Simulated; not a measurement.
# Lu2H6, PBE: a self-consistent calculation at fixed positions

Program: an electronic-structure code (development build), plane waves with its own PAW datasets. The cell is a known structure type with other elements put in, at an estimated volume. It was generated, and needn't be a real material.

## Input

Lengths are in Å, energies in eV and positions fractional. Keys for the starting density, mixing and convergence are left out.

```yaml
crystal:
  lattice:
    - [4.106395, 0.0, 0.0]
    - [0.0, 4.106395, 0.0]
    - [0.0, 0.0, 4.106395]
  atoms:
    - { symbol: Lu, position: [0.0, 0.0, 0.0] }
    - { symbol: Lu, position: [0.5, 0.5, 0.5] }
    - { symbol: H, position: [0.25, 0.0, 0.5] }
    - { symbol: H, position: [0.5, 0.75, 0.0] }
    - { symbol: H, position: [0.75, 0.0, 0.5] }
    - { symbol: H, position: [0.5, 0.25, 0.0] }
    - { symbol: H, position: [0.0, 0.5, 0.75] }
    - { symbol: H, position: [0.0, 0.5, 0.25] }
kpoints:
  mp_grid: { grid: [5, 5, 5], shift: [0.5, 0.5, 0.5] }
magnetization:
  spin_polarized: false
scf:
  occupations: { method: fermi_dirac }
  lower_state_search: "off"
hamiltonian:
  pseudopotentials: { kind: paw }
  xc: pbe
basis:
  ecutwfc: 420
```

## Result

- Free energy: -29564.0260 eV per cell, -3695.5033 eV per atom (its zero depends on the PAW datasets)
- Energy extrapolated to zero smearing: -29564.0260 eV per cell
- Valence electrons: 56
- k-points at the start of the run: 10
- Spin: not polarised

Electrons near each atom are the smooth valence density's integral over a sphere (radii in Å: Lu 1.40, H 0.66). The spheres may overlap, only waves up to 11 Å⁻¹ are summed, and the values aren't ionic charges.

| Atom | Electrons |
|---|---|
| Lu 1 | 22.82 |
| Lu 2 | 22.82 |
| H 3 | 0.67 |
| H 4 | 0.67 |
| H 5 | 0.67 |
| H 6 | 0.67 |
| H 7 | 0.67 |
| H 8 | 0.67 |

Long-wave Fourier components of the smooth valence density, as its integral over the cell times exp(-iG·r), in electrons:

| h k l | d, Å | Re | Im |
|---|---|---|---|
| 0 1 1 | 2.904 | 32.2 | 0.00 |
| 0 1 -1 | 2.904 | 32.2 | 0.00 |
| 1 0 1 | 2.904 | 32.2 | 0.00 |
| 1 0 -1 | 2.904 | 32.2 | 0.00 |
| 1 1 0 | 2.904 | 32.2 | 0.00 |
| 1 -1 0 | 2.904 | 32.2 | 0.00 |
| 0 0 2 | 2.053 | 26.8 | 0.00 |
| 0 2 0 | 2.053 | 26.8 | 0.00 |
| 2 0 0 | 2.053 | 26.8 | 0.00 |
| 0 1 2 | 1.836 | 1.62 | 0.00 |
| 0 1 -2 | 1.836 | 1.62 | 0.00 |
| 0 2 1 | 1.836 | -1.62 | 0.00 |
| 0 2 -1 | 1.836 | -1.62 | 0.00 |
| 1 0 2 | 1.836 | -1.62 | 0.00 |

This state isn't known to be the ground state.
